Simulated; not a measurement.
# NaScC2, a composed functional: a self-consistent calculation at fixed positions

Program: an electronic-structure code (development build), plane waves with its own PAW datasets. The cell is a known structure type with other elements put in, at an estimated volume. It was generated, and needn't be a real material.

## Input

Lengths are in Å, energies in eV and positions fractional. Keys for the starting density, mixing and convergence are left out.

```yaml
crystal:
  lattice:
    - [3.199714, 0.0, 0.0]
    - [-1.599857, 2.771038, 0.0]
    - [0.0, -1.847355, 5.481082]
  atoms:
    - { symbol: Na, position: [0.5, 0.0, 0.5] }
    - { symbol: Sc, position: [0.0, 0.0, 0.0] }
    - { symbol: C, position: [0.262, 0.524, 0.786] }
    - { symbol: C, position: [0.738, 0.476, 0.214] }
kpoints:
  mp_grid: { grid: [4, 5, 2], shift: [0, 0, 0] }
magnetization:
  spin_polarized: false
scf:
  occupations: { method: fermi_dirac }
hamiltonian:
  pseudopotentials: { kind: paw }
  xc:
    exchange: pbe
    correlation: pbe
    exx: { coeff: 0.369, omega: 0.141 }
basis:
  ecutwfc: 420
```

## Result

The hybrid ran on the mesh above. Its free energy and density were then corrected to a 7×7×4 mesh, by adding the change that a PBE run showed between the two meshes.

- Free energy: -4117.9747 eV per cell, -1029.4937 eV per atom (its zero depends on the PAW datasets)
- Valence electrons: 28
- k-points at the start of the run: 22
- Spin: not polarised

Electrons near each atom are the smooth valence density's integral over a sphere (radii in Å: Na 1.40, Sc 1.40, C 1.06). The spheres may overlap, only waves up to 11 Å⁻¹ are summed, and the values aren't ionic charges.

| Atom | Electrons |
|---|---|
| Na 1 | 8.67 |
| Sc 2 | 10.31 |
| C 3 | 3.51 |
| C 4 | 3.51 |

Long-wave Fourier components of the smooth valence density, as its integral over the cell times exp(-iG·r), in electrons:

| h k l | d, Å | Re | Im |
|---|---|---|---|
| 0 0 1 | 5.481 | 2.60 | 0.00 |
| 0 0 2 | 2.740 | 8.46 | 0.00 |
| 0 1 -1 | 2.732 | -0.92 | 0.00 |
| 1 0 0 | 2.732 | -0.93 | 0.00 |
| 1 -1 0 | 2.732 | -0.92 | 0.00 |
| 0 1 0 | 2.626 | 8.14 | 0.00 |
| 1 0 -1 | 2.626 | 8.11 | 0.00 |
| 1 -1 1 | 2.626 | 8.16 | 0.00 |
| 0 1 -2 | 2.298 | 13.6 | 0.00 |
| 1 0 1 | 2.298 | 13.6 | 0.00 |
| 1 -1 -1 | 2.298 | 13.6 | 0.00 |
| 0 1 1 | 2.119 | -2.19 | 0.00 |
| 1 0 -2 | 2.119 | -2.19 | 0.00 |
| 1 -1 2 | 2.119 | -2.17 | 0.00 |

This state isn't known to be the ground state.
